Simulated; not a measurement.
# Ce2H2Ta2Co2, PBE: a self-consistent calculation at fixed positions

Program: an electronic-structure code (development build), plane waves with its own PAW datasets. The cell is a known structure type with other elements put in, at an estimated volume. It was generated, and needn't be a real material.

## Input

Lengths are in Å, energies in eV and positions fractional. Keys for the starting density, mixing and convergence are left out.

```yaml
crystal:
  lattice:
    - [4.04772317, 0.0, 0.0]
    - [0.0, 4.04772317, 0.0]
    - [0.0, 0.0, 7.74978678]
  atoms:
    - { symbol: Ce, position: [0.25, 0.25, 0.6709] }
    - { symbol: Ce, position: [0.75, 0.75, 0.3291] }
    - { symbol: H, position: [0.25, 0.75, 0.5] }
    - { symbol: H, position: [0.75, 0.25, 0.5] }
    - { symbol: Ta, position: [0.25, 0.25, 0.1643] }
    - { symbol: Ta, position: [0.75, 0.75, 0.8357] }
    - { symbol: Co, position: [0.75, 0.25, 0.0] }
    - { symbol: Co, position: [0.25, 0.75, 0.0] }
kpoints:
  mp_grid: { grid: [5, 5, 3], shift: [0.0, 0.0, 0.5] }
magnetization:
  spin_polarized: true
scf:
  occupations: { method: methfessel_paxton, width: 0.1871 }
hamiltonian:
  pseudopotentials: { kind: paw }
  xc: pbe
basis:
  ecutwfc: 420
```

## Result

- Free energy: -43299.1866 eV per cell, -5412.3983 eV per atom (its zero depends on the PAW datasets)
- Energy extrapolated to zero smearing: -43299.1955 eV per cell
- Valence electrons: 86
- k-points at the start of the run: 12
- Spin: collinear
- Total spin moment of the cell: about 1.4 μB

Electrons near each atom are the smooth valence density's integral over a sphere (radii in Å: Ce 1.40, H 0.66, Ta 1.40, Co 1.39). The spheres may overlap, only waves up to 11 Å⁻¹ are summed, and the values aren't ionic charges. The spin moments are the program's own, from other spheres that don't overlap.

| Atom | Electrons | Spin moment, μB |
|---|---|---|
| Ce 1 | 9.37 | 0.32 |
| Ce 2 | 9.37 | 0.32 |
| H 3 | 0.63 | 0.00 |
| H 4 | 0.63 | 0.00 |
| Ta 5 | 11.42 | 0.03 |
| Ta 6 | 11.42 | 0.03 |
| Co 7 | 17.25 | 0.22 |
| Co 8 | 17.25 | 0.22 |

Long-wave Fourier components of the smooth valence density, as its integral over the cell times exp(-iG·r), in electrons:

| h k l | d, Å | Re | Im |
|---|---|---|---|
| 0 0 1 | 7.750 | 32.6 | 0.00 |
| 0 0 2 | 3.875 | 14.8 | 0.00 |
| 0 1 1 | 3.588 | -3.05 | 0.00 |
| 0 1 -1 | 3.588 | 3.05 | 0.00 |
| 1 0 1 | 3.588 | -3.05 | 0.00 |
| 1 0 -1 | 3.588 | 3.05 | 0.00 |
| 1 1 0 | 2.862 | 5.39 | 0.00 |
| 1 -1 0 | 2.862 | -5.39 | 0.00 |
| 0 1 2 | 2.799 | -17.2 | 0.00 |
| 0 1 -2 | 2.799 | 17.2 | 0.00 |
| 1 0 2 | 2.799 | -17.2 | 0.00 |
| 1 0 -2 | 2.799 | 17.2 | 0.00 |
| 1 1 1 | 2.685 | 20.1 | 0.00 |
| 1 1 -1 | 2.685 | 20.1 | 0.00 |

This state isn't known to be the ground state. An open f shell has many self-consistent states, and a run often ends in a higher one.
